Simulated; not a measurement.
# Zn11Sc, PBE: a self-consistent calculation at fixed positions

Program: an electronic-structure code (development build), plane waves with its own PAW datasets. The cell is a crystal's, with a point defect. It was generated, and needn't be a real material.

## Input

Lengths are in Å, energies in eV and positions fractional. Keys for the starting density, mixing and convergence are left out.

```yaml
crystal:
  lattice:
    - [0.080031, -0.081692, 5.215813]
    - [4.339224, -4.484411, 2.746567]
    - [4.300252, 4.52547, -2.60933]
  atoms:
    - { symbol: Zn, position: [0.501945, 0.017545, 0.509823] }
    - { symbol: Zn, position: [0.502448, 0.50167, 0.988083] }
    - { symbol: Zn, position: [0.973239, 0.022431, 0.49591] }
    - { symbol: Zn, position: [0.005513, 0.507177, 0.998841] }
    - { symbol: Sc, position: [0.013236, 0.989346, 0.98925] }
    - { symbol: Zn, position: [0.996414, 0.355839, 0.351154] }
    - { symbol: Zn, position: [0.367506, 0.63187, 0.354316] }
    - { symbol: Zn, position: [0.003803, 0.632155, 0.630867] }
    - { symbol: Zn, position: [0.502467, 0.794105, 0.75691] }
    - { symbol: Zn, position: [0.288901, 0.233339, 0.79831] }
    - { symbol: Zn, position: [0.48865, 0.227703, 0.227336] }
    - { symbol: Zn, position: [0.721677, 0.773496, 0.213584] }
kpoints:
  mp_grid: { grid: [4, 3, 3], shift: [0.0, 0.0, 0.0] }
magnetization:
  spin_polarized: false
scf:
  occupations: { method: tetrahedron }
  lower_state_search: "off"
hamiltonian:
  pseudopotentials: { kind: paw }
  xc: pbe
basis:
  ecutwfc: 420
```

## Result

- Free energy: -38645.4580 eV per cell, -3220.4548 eV per atom (its zero depends on the PAW datasets)
- Valence electrons: 143
- k-points at the start of the run: 19
- Spin: not polarised

Electrons near each atom are the smooth valence density's integral over a sphere (radii in Å: Zn 1.40, Sc 1.40). The spheres may overlap, only waves up to 11 Å⁻¹ are summed, and the values aren't ionic charges.

| Atom | Electrons |
|---|---|
| Zn 1 | 11.44 |
| Zn 2 | 11.42 |
| Zn 3 | 11.37 |
| Zn 4 | 11.50 |
| Sc 5 | 9.32 |
| Zn 6 | 11.30 |
| Zn 7 | 11.18 |
| Zn 8 | 11.25 |
| Zn 9 | 11.32 |
| Zn 10 | 11.43 |
| Zn 11 | 11.39 |
| Zn 12 | 11.36 |

Long-wave Fourier components of the smooth valence density, as its integral over the cell times exp(-iG·r), in electrons:

| h k l | d, Å | Re | Im |
|---|---|---|---|
| 0 0 1 | 6.238 | -3.43 | -7.56 |
| 0 1 0 | 6.175 | -5.00 | 5.58 |
| 1 1 -1 | 4.564 | -1.27 | 7.95 |
| 1 1 0 | 4.526 | -19.2 | 2.80 |
| 0 1 -1 | 4.462 | -12.1 | -9.31 |
| 1 0 0 | 4.440 | -2.92 | -6.89 |
| 1 0 -1 | 4.402 | -15.8 | -1.82 |
| 0 1 1 | 4.318 | -24.3 | 3.41 |
| 1 2 -1 | 3.213 | 4.33 | -9.02 |
| 1 1 -2 | 3.185 | 9.74 | -9.30 |
| 1 2 0 | 3.172 | 12.3 | 5.06 |
| 1 1 1 | 3.146 | 8.05 | -7.12 |
| 1 0 1 | 3.143 | 7.33 | 3.41 |
| 0 0 2 | 3.119 | 3.60 | 8.98 |

This state isn't known to be the ground state.
